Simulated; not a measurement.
# AgCl, PBE: a self-consistent calculation at fixed positions

Program: an electronic-structure code (development build), plane waves with its own PAW datasets. The cell is a known structure type with other elements put in, at an estimated volume. It was generated, and needn't be a real material.

## Input

Lengths are in Å, energies in eV and positions fractional. Keys for the starting density, mixing and convergence are left out.

```yaml
crystal:
  lattice:
    - [0.0, 2.862025, 2.862025]
    - [2.862025, 0.0, 2.862025]
    - [2.862025, 2.862025, 0.0]
  atoms:
    - { symbol: Ag, position: [0.0, 0.0, 0.0] }
    - { symbol: Cl, position: [0.25, 0.25, 0.25] }
kpoints:
  mp_grid: { grid: [5, 5, 5], shift: [0.0, 0.0, 0.0] }
magnetization:
  spin_polarized: false
scf:
  occupations: { method: fermi_dirac }
  lower_state_search: "off"
hamiltonian:
  pseudopotentials: { kind: paw }
  xc: pbe
basis:
  ecutwfc: 420
```

## Result

- Free energy: -8670.7658 eV per cell, -4335.3829 eV per atom (its zero depends on the PAW datasets)
- Energy extrapolated to zero smearing: -8670.7657 eV per cell
- Valence electrons: 26
- k-points at the start of the run: 10
- Spin: not polarised

Electrons near each atom are the smooth valence density's integral over a sphere (radii in Å: Ag 1.40, Cl 1.28). The spheres may overlap, only waves up to 11 Å⁻¹ are summed, and the values aren't ionic charges.

| Atom | Electrons |
|---|---|
| Ag 1 | 18.09 |
| Cl 2 | 6.33 |

Long-wave Fourier components of the smooth valence density, as its integral over the cell times exp(-iG·r), in electrons:

| h k l | d, Å | Re | Im |
|---|---|---|---|
| 0 0 1 | 3.305 | 13.5 | -3.96 |
| 0 1 0 | 3.305 | 13.5 | -3.96 |
| 1 0 0 | 3.305 | 13.5 | -3.96 |
| 1 1 1 | 3.305 | 13.5 | 3.96 |
| 0 1 1 | 2.862 | 8.99 | 0.00 |
| 1 0 1 | 2.862 | 8.99 | 0.00 |
| 1 1 0 | 2.862 | 8.99 | 0.00 |
| 0 1 -1 | 2.024 | 10.0 | 0.00 |
| 1 0 -1 | 2.024 | 10.0 | 0.00 |
| 1 1 2 | 2.024 | 10.0 | 0.00 |
| 1 -1 0 | 2.024 | 10.0 | 0.00 |
| 1 2 1 | 2.024 | 10.0 | 0.00 |
| 2 1 1 | 2.024 | 10.0 | 0.00 |
| 0 1 2 | 1.726 | 6.70 | 0.72 |

This state isn't known to be the ground state.
